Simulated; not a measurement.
# Se6, r2SCAN: a self-consistent calculation at fixed positions

Program: an electronic-structure code (development build), plane waves with its own PAW datasets. The cell is a known structure type with other elements put in, at an estimated volume. It was generated, and needn't be a real material.

## Input

Lengths are in Å, energies in eV and positions fractional. Keys for the starting density, mixing and convergence are left out.

```yaml
crystal:
  lattice:
    - [5.844239, 3.374175, 1.541468]
    - [-5.844239, 3.374175, 1.541468]
    - [0.0, -6.748351, 1.541468]
  atoms:
    - { symbol: Se, position: [0.2509, 0.1483, 0.9173] }
    - { symbol: Se, position: [0.9173, 0.2509, 0.1483] }
    - { symbol: Se, position: [0.1483, 0.9173, 0.2509] }
    - { symbol: Se, position: [0.7491, 0.8517, 0.0827] }
    - { symbol: Se, position: [0.0827, 0.7491, 0.8517] }
    - { symbol: Se, position: [0.8517, 0.0827, 0.7491] }
kpoints:
  mp_grid: { grid: [4, 4, 4], shift: [0.5, 0.5, 0.5] }
magnetization:
  spin_polarized: false
scf:
  occupations: { method: fermi_dirac, width: 0.0175 }
  lower_state_search: "off"
hamiltonian:
  pseudopotentials: { kind: paw }
  xc: r2scan
basis:
  ecutwfc: 500
```

## Result

- Free energy: -32867.7933 eV per cell, -5477.9656 eV per atom (its zero depends on the PAW datasets)
- Energy extrapolated to zero smearing: -32867.7933 eV per cell
- Valence electrons: 96
- k-points at the start of the run: 12
- Spin: not polarised

Electrons near each atom are the smooth valence density's integral over a sphere (radii in Å: Se 1.40). The spheres may overlap, only waves up to 11 Å⁻¹ are summed, and the values aren't ionic charges.

| Atom | Electrons |
|---|---|
| Se 1 | 15.22 |
| Se 2 | 15.22 |
| Se 3 | 15.22 |
| Se 4 | 15.22 |
| Se 5 | 15.22 |
| Se 6 | 15.22 |

Long-wave Fourier components of the smooth valence density, as its integral over the cell times exp(-iG·r), in electrons:

| h k l | d, Å | Re | Im |
|---|---|---|---|
| 0 1 -1 | 5.844 | 11.9 | 0.00 |
| 1 0 -1 | 5.844 | 11.9 | 0.00 |
| 1 -1 0 | 5.844 | 11.9 | 0.00 |
| 0 0 1 | 4.206 | 37.3 | 0.00 |
| 0 1 0 | 4.206 | 37.3 | 0.00 |
| 1 0 0 | 4.206 | 37.3 | 0.00 |
| 1 -1 1 | 3.414 | 8.96 | 0.00 |
| 1 -1 -1 | 3.414 | 8.96 | 0.00 |
| 1 1 -1 | 3.414 | 8.96 | 0.00 |
| 1 1 -2 | 3.374 | -26.5 | 0.00 |
| 1 -2 1 | 3.374 | -26.5 | 0.00 |
| 2 -1 -1 | 3.374 | -26.5 | 0.00 |
| 0 1 -2 | 2.948 | -6.27 | 0.00 |
| 1 0 -2 | 2.948 | -47.1 | 0.00 |

This state isn't known to be the ground state.
